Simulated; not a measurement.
# As4Hf2Se6, revPBE: a self-consistent calculation at fixed positions

Program: an electronic-structure code (development build), plane waves with its own PAW datasets. The cell is a known structure type with other elements put in, at an estimated volume. It was generated, and needn't be a real material.

## Input

Lengths are in Å, energies in eV and positions fractional. Keys for the starting density, mixing and convergence are left out.

```yaml
crystal:
  lattice:
    - [7.786276, 0.0, 0.0]
    - [0.0, 3.705986, 0.0]
    - [-1.312497, 0.0, 10.057582]
  atoms:
    - { symbol: As, position: [0.06445, 0.25, 0.65805] }
    - { symbol: As, position: [0.93555, 0.75, 0.34195] }
    - { symbol: As, position: [0.74973, 0.25, 0.00293] }
    - { symbol: As, position: [0.25027, 0.75, 0.99707] }
    - { symbol: Hf, position: [0.4096, 0.25, 0.33423] }
    - { symbol: Hf, position: [0.5904, 0.75, 0.66577] }
    - { symbol: Se, position: [0.13036, 0.25, 0.19044] }
    - { symbol: Se, position: [0.86964, 0.75, 0.80956] }
    - { symbol: Se, position: [0.45271, 0.25, 0.78917] }
    - { symbol: Se, position: [0.54729, 0.75, 0.21083] }
    - { symbol: Se, position: [0.69076, 0.25, 0.51355] }
    - { symbol: Se, position: [0.30924, 0.75, 0.48645] }
kpoints:
  mp_grid: { grid: [3, 5, 2], shift: [0.0, 0.0, 0.5] }
magnetization:
  spin_polarized: false
scf:
  occupations: { method: gaussian, width: 0.2425 }
  lower_state_search: "off"
hamiltonian:
  pseudopotentials: { kind: paw }
  xc: revpbe
basis:
  ecutwfc: 420
```

## Result

- Free energy: -83741.9567 eV per cell, -6978.4964 eV per atom (its zero depends on the PAW datasets)
- Energy extrapolated to zero smearing: -83741.8079 eV per cell
- Valence electrons: 208
- k-points at the start of the run: 9
- Spin: not polarised

Electrons near each atom are the smooth valence density's integral over a sphere (radii in Å: As 1.40, Hf 1.40, Se 1.40). The spheres may overlap, only waves up to 11 Å⁻¹ are summed, and the values aren't ionic charges.

| Atom | Electrons |
|---|---|
| As 1 | 13.52 |
| As 2 | 13.52 |
| As 3 | 13.51 |
| As 4 | 13.51 |
| Hf 5 | 24.22 |
| Hf 6 | 24.22 |
| Se 7 | 14.97 |
| Se 8 | 14.97 |
| Se 9 | 15.10 |
| Se 10 | 15.10 |
| Se 11 | 15.21 |
| Se 12 | 15.21 |

Long-wave Fourier components of the smooth valence density, as its integral over the cell times exp(-iG·r), in electrons:

| h k l | d, Å | Re | Im |
|---|---|---|---|
| 0 0 1 | 10.058 | -24.0 | 0.00 |
| 1 0 0 | 7.721 | -34.1 | 0.00 |
| 1 0 -1 | 6.547 | 43.5 | 0.00 |
| 1 0 1 | 5.774 | -8.57 | 0.00 |
| 0 0 2 | 5.029 | -23.6 | 0.00 |
| 1 0 -2 | 4.488 | 1.32 | 0.00 |
| 1 0 2 | 3.985 | 14.0 | 0.00 |
| 2 0 0 | 3.860 | 10.4 | 0.00 |
| 2 0 -1 | 3.771 | -26.9 | 0.00 |
| 0 1 1 | 3.477 | -11.8 | 0.00 |
| 0 1 -1 | 3.477 | 11.8 | 0.00 |
| 2 0 1 | 3.458 | -7.03 | 0.00 |
| 0 0 3 | 3.353 | 20.3 | 0.00 |
| 1 1 0 | 3.341 | -9.11 | 0.00 |

This state isn't known to be the ground state.
